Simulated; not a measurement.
# B4Mo4Co4, PBE: a self-consistent calculation at fixed positions

Program: an electronic-structure code (development build), plane waves with its own PAW datasets. The cell is strained, with displaced atoms. It was generated, and needn't be a real material.

## Input

Lengths are in Å, energies in eV and positions fractional. Keys for the starting density, mixing and convergence are left out.

```yaml
crystal:
  lattice:
    - [5.618525, -0.00445, 0.010928]
    - [-0.002508, 3.155941, 0.011759]
    - [0.0126, 0.024049, 6.479008]
  atoms:
    - { symbol: B, position: [0.767069, 0.270706, 0.592313] }
    - { symbol: B, position: [0.726852, 0.776064, 0.099562] }
    - { symbol: B, position: [0.263059, 0.257223, 0.908209] }
    - { symbol: B, position: [0.232322, 0.734232, 0.405209] }
    - { symbol: Mo, position: [0.026959, 0.242525, 0.177119] }
    - { symbol: Mo, position: [0.477491, 0.746936, 0.668309] }
    - { symbol: Mo, position: [0.531567, 0.24681, 0.333679] }
    - { symbol: Mo, position: [0.978409, 0.750245, 0.825926] }
    - { symbol: Co, position: [0.139587, 0.24656, 0.570238] }
    - { symbol: Co, position: [0.34961, 0.761343, 0.070995] }
    - { symbol: Co, position: [0.645587, 0.244647, 0.927578] }
    - { symbol: Co, position: [0.851892, 0.737472, 0.443567] }
kpoints:
  mp_grid: { grid: [3, 6, 3], shift: [0.0, 0.0, 0.0] }
magnetization:
  spin_polarized: false
scf:
  occupations: { method: fermi_dirac }
  lower_state_search: "off"
hamiltonian:
  pseudopotentials: { kind: paw }
  xc: pbe
basis:
  ecutwfc: 420
```

## Result

- Free energy: -40955.8052 eV per cell, -3412.9838 eV per atom (its zero depends on the PAW datasets)
- Energy extrapolated to zero smearing: -40955.7083 eV per cell
- Valence electrons: 136
- k-points at the start of the run: 28
- Spin: not polarised

Electrons near each atom are the smooth valence density's integral over a sphere (radii in Å: B 1.15, Mo 1.40, Co 1.39). The spheres may overlap, only waves up to 11 Å⁻¹ are summed, and the values aren't ionic charges.

| Atom | Electrons |
|---|---|
| B 1 | 3.57 |
| B 2 | 3.30 |
| B 3 | 3.38 |
| B 4 | 3.34 |
| Mo 5 | 13.13 |
| Mo 6 | 13.18 |
| Mo 7 | 13.21 |
| Mo 8 | 13.16 |
| Co 9 | 18.00 |
| Co 10 | 17.94 |
| Co 11 | 17.88 |
| Co 12 | 18.12 |

Long-wave Fourier components of the smooth valence density, as the integral over the cell of the density times exp(-iG·r), in electrons:

| h k l | d, Å | Re | Im |
|---|---|---|---|
| 0 0 1 | 6.479 | -1.82 | 1.23 |
| 1 0 0 | 5.619 | 0.68 | 0.48 |
| 1 0 1 | 4.253 | -14.8 | -1.02 |
| 1 0 -1 | 4.237 | -12.7 | -2.26 |
| 0 0 2 | 3.239 | 18.8 | -1.20 |
| 0 1 0 | 3.156 | 0.84 | -0.09 |
| 0 1 1 | 2.845 | -0.19 | -0.68 |
| 0 1 -1 | 2.829 | 4.90 | 0.29 |
| 1 0 2 | 2.811 | -27.9 | -0.23 |
| 2 0 0 | 2.809 | 9.53 | -1.94 |
| 1 0 -2 | 2.802 | 28.3 | 2.47 |
| 1 -1 0 | 2.753 | -1.54 | -0.81 |
| 1 1 0 | 2.750 | -0.24 | -1.44 |
| 2 0 1 | 2.581 | 9.29 | 0.72 |

This state isn't known to be the ground state. Spin polarisation was switched off, and a magnetic state may lie much lower.
